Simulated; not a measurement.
# KPAg2S4, revPBE with spin-orbit coupling: a self-consistent calculation at fixed positions

Program: an electronic-structure code (development build), plane waves with its own PAW datasets. The cell is a crystal's, with a point defect. It was generated, and needn't be a real material. It carries a charge of +1 e.

## Input

Lengths are in Å, energies in eV and positions fractional. Keys for the starting density, mixing and convergence are left out.

```yaml
crystal:
  lattice:
    - [-3.324676, 3.341292, 4.089504]
    - [3.297827, -3.418167, 4.130208]
    - [3.234359, 3.327849, -4.152054]
  atoms:
    - { symbol: K, position: [0.495493, 0.503826, 0.999933] }
    - { symbol: P, position: [0.749354, 0.243831, 0.495072] }
    - { symbol: Ag, position: [0.239356, 0.748724, 0.494675] }
    - { symbol: Ag, position: [0.001355, 0.004062, 0.001923] }
    - { symbol: S, position: [0.323515, 0.324584, 0.369654] }
    - { symbol: S, position: [0.680676, 0.037879, 0.989877] }
    - { symbol: S, position: [0.962391, 0.963179, 0.637948] }
    - { symbol: S, position: [0.047877, 0.676267, 0.000379] }
kpoints:
  mp_grid: { grid: [4, 4, 4], shift: [0.5, 0.5, 0.0] }
magnetization:
  noncollinear: true
  spin_orbit: true
scf:
  occupations: { method: fermi_dirac, width: 0.1156 }
hamiltonian:
  pseudopotentials: { kind: paw_fr }
  xc: revpbe
total_charge: 1
basis:
  ecutwfc: 420
```

## Result

- Free energy: -21117.1964 eV per cell, -2639.6496 eV per atom (its zero depends on the PAW datasets)
- Energy extrapolated to zero smearing: -21117.0941 eV per cell
- Valence electrons: 75
- k-points at the start of the run: 32
- Spin: spinor wavefunctions, with every site's spin moment under 0.01 μB

Electrons near each atom are the smooth valence density's integral over a sphere (radii in Å: K 1.40, P 1.39, Ag 1.40, S 1.32). The spheres may overlap, only waves up to 11 Å⁻¹ are summed, and the values aren't ionic charges.

| Atom | Electrons |
|---|---|
| K 1 | 7.83 |
| P 2 | 3.86 |
| Ag 3 | 17.92 |
| Ag 4 | 19.39 |
| S 5 | 5.53 |
| S 6 | 5.54 |
| S 7 | 5.47 |
| S 8 | 5.38 |

Long-wave Fourier components of the smooth valence density, as the integral over the cell of the density times exp(-iG·r), in electrons:

| h k l | d, Å | Re | Im |
|---|---|---|---|
| 0 1 -1 | 5.226 | 13.2 | -13.0 |
| 1 0 -1 | 5.130 | 13.4 | 12.9 |
| 1 0 0 | 5.130 | 14.9 | -13.4 |
| 0 1 0 | 5.095 | 13.7 | 12.6 |
| 1 -1 0 | 4.730 | 6.59 | 0.11 |
| 0 0 1 | 4.602 | 6.45 | -0.41 |
| 1 1 -1 | 4.109 | 0.82 | -0.88 |
| 1 -1 1 | 3.333 | 26.1 | 1.74 |
| 1 -1 -1 | 3.265 | 26.2 | 1.06 |
| 0 2 -1 | 3.115 | 32.2 | -9.91 |
| 1 1 -2 | 3.093 | 32.5 | 9.05 |
| 2 0 -1 | 3.090 | 31.6 | -7.35 |
| 1 1 0 | 3.038 | 31.8 | 9.15 |
| 1 -2 1 | 2.833 | 6.74 | -5.68 |

This state isn't known to be the ground state.
